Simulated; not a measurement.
# Pr2Ge3Zn6, PBE: a self-consistent calculation at fixed positions

Program: an electronic-structure code (development build), plane waves with its own PAW datasets. The cell is strained, with displaced atoms. It was generated, and needn't be a real material.

## Input

Lengths are in Å, energies in eV and positions fractional. Keys for the starting density, mixing and convergence are left out.

```yaml
crystal:
  lattice:
    - [7.801058, 0.009776, -0.008979]
    - [-3.892063, 6.53031, 0.05576]
    - [-0.004808, 0.031699, 4.023409]
  atoms:
    - { symbol: Pr, position: [0.288362, 0.627918, 0.032357] }
    - { symbol: Pr, position: [0.666984, 0.371357, 0.949953] }
    - { symbol: Ge, position: [0.394775, 0.998504, 0.497251] }
    - { symbol: Ge, position: [0.646057, 0.635286, 0.521504] }
    - { symbol: Ge, position: [0.998571, 0.348832, 0.520505] }
    - { symbol: Zn, position: [0.719895, 0.027022, 0.528273] }
    - { symbol: Zn, position: [0.287214, 0.311834, 0.534031] }
    - { symbol: Zn, position: [0.995904, 0.717478, 0.491401] }
    - { symbol: Zn, position: [0.228479, 0.011816, 0.985414] }
    - { symbol: Zn, position: [0.792358, 0.785928, 0.989551] }
    - { symbol: Zn, position: [0.984937, 0.171065, 0.000908] }
kpoints:
  mp_grid: { grid: [3, 3, 5], shift: [0.0, 0.5, 0.5] }
magnetization:
  spin_polarized: false
scf:
  occupations: { method: fermi_dirac }
  lower_state_search: "off"
hamiltonian:
  pseudopotentials: { kind: paw }
  xc: pbe
basis:
  ecutwfc: 420
```

## Result

- Free energy: -46669.4593 eV per cell, -4242.6781 eV per atom (its zero depends on the PAW datasets)
- Energy extrapolated to zero smearing: -46668.9902 eV per cell
- Valence electrons: 140
- k-points at the start of the run: 23
- Spin: not polarised

Electrons near each atom are the smooth valence density's integral over a sphere (radii in Å: Pr 1.40, Ge 1.40, Zn 1.40). The spheres may overlap, only waves up to 11 Å⁻¹ are summed, and the values aren't ionic charges.

| Atom | Electrons |
|---|---|
| Pr 1 | 10.48 |
| Pr 2 | 10.56 |
| Ge 3 | 13.10 |
| Ge 4 | 13.38 |
| Ge 5 | 13.38 |
| Zn 6 | 11.44 |
| Zn 7 | 11.34 |
| Zn 8 | 11.23 |
| Zn 9 | 11.41 |
| Zn 10 | 11.65 |
| Zn 11 | 11.54 |

Long-wave Fourier components of the smooth valence density, as the integral over the cell of the density times exp(-iG·r), in electrons:

| h k l | d, Å | Re | Im |
|---|---|---|---|
| 1 0 0 | 6.706 | 8.78 | 2.45 |
| 1 -1 0 | 6.691 | 9.00 | 0.57 |
| 0 1 0 | 6.535 | 5.26 | -1.75 |
| 0 0 1 | 4.023 | -17.9 | 8.34 |
| 2 -1 0 | 3.901 | -8.77 | 24.2 |
| 1 1 0 | 3.808 | -15.9 | -13.2 |
| 1 -2 0 | 3.799 | -26.0 | -13.9 |
| 1 -1 -1 | 3.463 | 8.65 | -6.68 |
| 1 0 1 | 3.459 | 2.99 | -3.61 |
| 0 1 1 | 3.450 | 9.76 | 1.15 |
| 1 0 -1 | 3.441 | 10.6 | -1.36 |
| 1 -1 1 | 3.433 | 9.99 | -0.49 |
| 0 1 -1 | 3.402 | 0.90 | 2.20 |
| 2 0 0 | 3.353 | -13.8 | 2.59 |

This state isn't known to be the ground state. Spin polarisation was switched off, and a magnetic state may lie much lower.
